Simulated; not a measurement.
# Ir2Si2Lu, PBE +U: a self-consistent calculation at fixed positions

Program: an electronic-structure code (development build), plane waves with its own PAW datasets. The cell is a known structure type with other elements put in, at an estimated volume. It was generated, and needn't be a real material.

## Input

Lengths are in Å, energies in eV and positions fractional. Keys for the starting density, mixing and convergence are left out.

```yaml
crystal:
  lattice:
    - [0.0, 4.096961, 0.0]
    - [4.096961, 0.0, 0.0]
    - [2.04848, 2.04848, -4.924334]
  atoms:
    - { symbol: Ir, position: [0.75, 0.25, 0.5], spin: 1, spin_axis: [-0.67796, 0.60405, 0.41892] }
    - { symbol: Ir, position: [0.25, 0.75, 0.5], spin: 1, spin_axis: [-0.37279, -0.31011, -0.87456] }
    - { symbol: Si, position: [0.375, 0.375, 0.25] }
    - { symbol: Si, position: [0.625, 0.625, 0.75] }
    - { symbol: Lu, position: [0.0, 0.0, 0.0] }
kpoints:
  mp_grid: { grid: [5, 5, 4], shift: [0.0, 0.0, 0.5] }
magnetization:
  noncollinear: true
  spin_orbit: false
scf:
  occupations: { method: fermi_dirac, width: 0.1126 }
hamiltonian:
  pseudopotentials: { kind: paw }
  xc: pbe
  hubbard:
    projectors: all-electron-ortho-atomic
    sites: [{ species: Ir, l: d, u: 1.36, j: 0.63 }]
basis:
  ecutwfc: 420
```

## Result

- Free energy: -39878.6613 eV per cell, -7975.7323 eV per atom (its zero depends on the PAW datasets)
- Energy extrapolated to zero smearing: -39878.6286 eV per cell
- Valence electrons: 67
- k-points at the start of the run: 100
- Spin: spinor wavefunctions, with every site's spin moment under 0.01 μB

Electrons near each atom are the smooth valence density's integral over a sphere (radii in Å: Ir 1.40, Si 1.40, Lu 1.40). The spheres may overlap, only waves up to 11 Å⁻¹ are summed, and the values aren't ionic charges.

| Atom | Electrons |
|---|---|
| Ir 1 | 16.31 |
| Ir 2 | 16.31 |
| Si 3 | 4.07 |
| Si 4 | 4.07 |
| Lu 5 | 22.80 |

Eigenvalues of the Hubbard occupation matrices (spin and orbital together):

- Ir 1 5d: 0.70 0.70 0.81 0.81 0.84 0.84 0.84 0.84 0.87 0.87
- Ir 2 5d: 0.70 0.70 0.81 0.81 0.84 0.84 0.84 0.84 0.87 0.87

Long-wave Fourier components of the smooth valence density, as the integral over the cell of the density times exp(-iG·r), in electrons:

| h k l | d, Å | Re | Im |
|---|---|---|---|
| 0 0 1 | 4.924 | -6.37 | 0.00 |
| 0 1 0 | 3.783 | 16.7 | 0.00 |
| 1 0 0 | 3.783 | 16.7 | 0.00 |
| 0 1 1 | 3.783 | 16.7 | 0.00 |
| 1 0 1 | 3.783 | 16.7 | 0.00 |
| 1 -1 0 | 2.897 | -0.59 | 0.00 |
| 1 1 1 | 2.897 | -0.59 | 0.00 |
| 0 1 -1 | 2.562 | 16.3 | 0.00 |
| 1 0 -1 | 2.562 | 16.3 | 0.00 |
| 0 1 2 | 2.562 | 16.3 | 0.00 |
| 1 0 2 | 2.562 | 16.3 | 0.00 |
| 1 1 0 | 2.497 | 31.3 | 0.00 |
| 1 -1 1 | 2.497 | 31.3 | 0.00 |
| 1 -1 -1 | 2.497 | 31.3 | 0.00 |

This state isn't known to be the ground state.
